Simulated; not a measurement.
# I4Mn2, r2SCAN with spin-orbit coupling: a self-consistent calculation at fixed positions

Program: an electronic-structure code (development build), plane waves with its own PAW datasets. The cell is a known structure type with other elements put in, at an estimated volume. It was generated, and needn't be a real material.

## Input

Lengths are in Å, energies in eV and positions fractional. Keys for the starting density, mixing and convergence are left out.

```yaml
crystal:
  lattice:
    - [2.119558, 3.67118, 0.0]
    - [-2.119558, 3.67118, 0.0]
    - [0.0, 0.0, 13.36199]
  atoms:
    - { symbol: I, position: [0.3333, 0.3334, 0.0] }
    - { symbol: I, position: [0.6666, 0.6667, 0.5] }
    - { symbol: Mn, position: [0.3333, 0.3334, 0.375] }
    - { symbol: Mn, position: [0.6666, 0.6667, 0.875] }
    - { symbol: I, position: [0.0, 0.0, 0.25] }
    - { symbol: I, position: [0.0, 0.0, 0.75] }
kpoints:
  mp_grid: { grid: [5, 5, 2], shift: [0.0, 0.0, 0.5] }
magnetization:
  noncollinear: true
  spin_orbit: true
scf:
  occupations: { method: fermi_dirac }
hamiltonian:
  pseudopotentials: { kind: paw_fr }
  xc: r2scan
basis:
  ecutwfc: 500
```

## Result

- Free energy: -37867.0831 eV per cell, -6311.1805 eV per atom (its zero depends on the PAW datasets)
- Energy extrapolated to zero smearing: -37866.8519 eV per cell
- Valence electrons: 98
- k-points at the start of the run: 15
- Spin: spinor wavefunctions, with every site's spin moment under 0.01 μB

Electrons near each atom are the smooth valence density's integral over a sphere (radii in Å: I 1.40, Mn 1.40). The spheres may overlap, only waves up to 11 Å⁻¹ are summed, and the values aren't ionic charges.

| Atom | Electrons |
|---|---|
| I 1 | 15.03 |
| I 2 | 15.03 |
| Mn 3 | 13.84 |
| Mn 4 | 13.84 |
| I 5 | 15.04 |
| I 6 | 15.04 |

Long-wave Fourier components of the smooth valence density, as the integral over the cell of the density times exp(-iG·r), in electrons:

| h k l | d, Å | Re | Im |
|---|---|---|---|
| 0 0 2 | 6.681 | 0.00 | 27.4 |
| 1 0 0 | 3.671 | 0.27 | -0.01 |
| 0 1 0 | 3.671 | 0.27 | 0.01 |
| 1 1 0 | 3.671 | 0.28 | 0.00 |
| 1 0 1 | 3.540 | -13.8 | -6.06 |
| 1 0 -1 | 3.540 | 13.8 | -6.05 |
| 0 1 1 | 3.540 | -13.8 | -6.05 |
| 0 1 -1 | 3.540 | 13.8 | -6.06 |
| 1 1 1 | 3.540 | 13.8 | 6.06 |
| 1 1 -1 | 3.540 | -13.8 | 6.06 |
| 0 0 4 | 3.341 | 22.0 | 0.00 |
| 1 0 2 | 3.217 | -32.1 | -10.7 |
| 1 0 -2 | 3.217 | -32.1 | 10.7 |
| 0 1 2 | 3.217 | -32.1 | -10.7 |

A later search on this cell and these settings reached a state 1261 meV per atom lower, so the state above isn't the ground state.
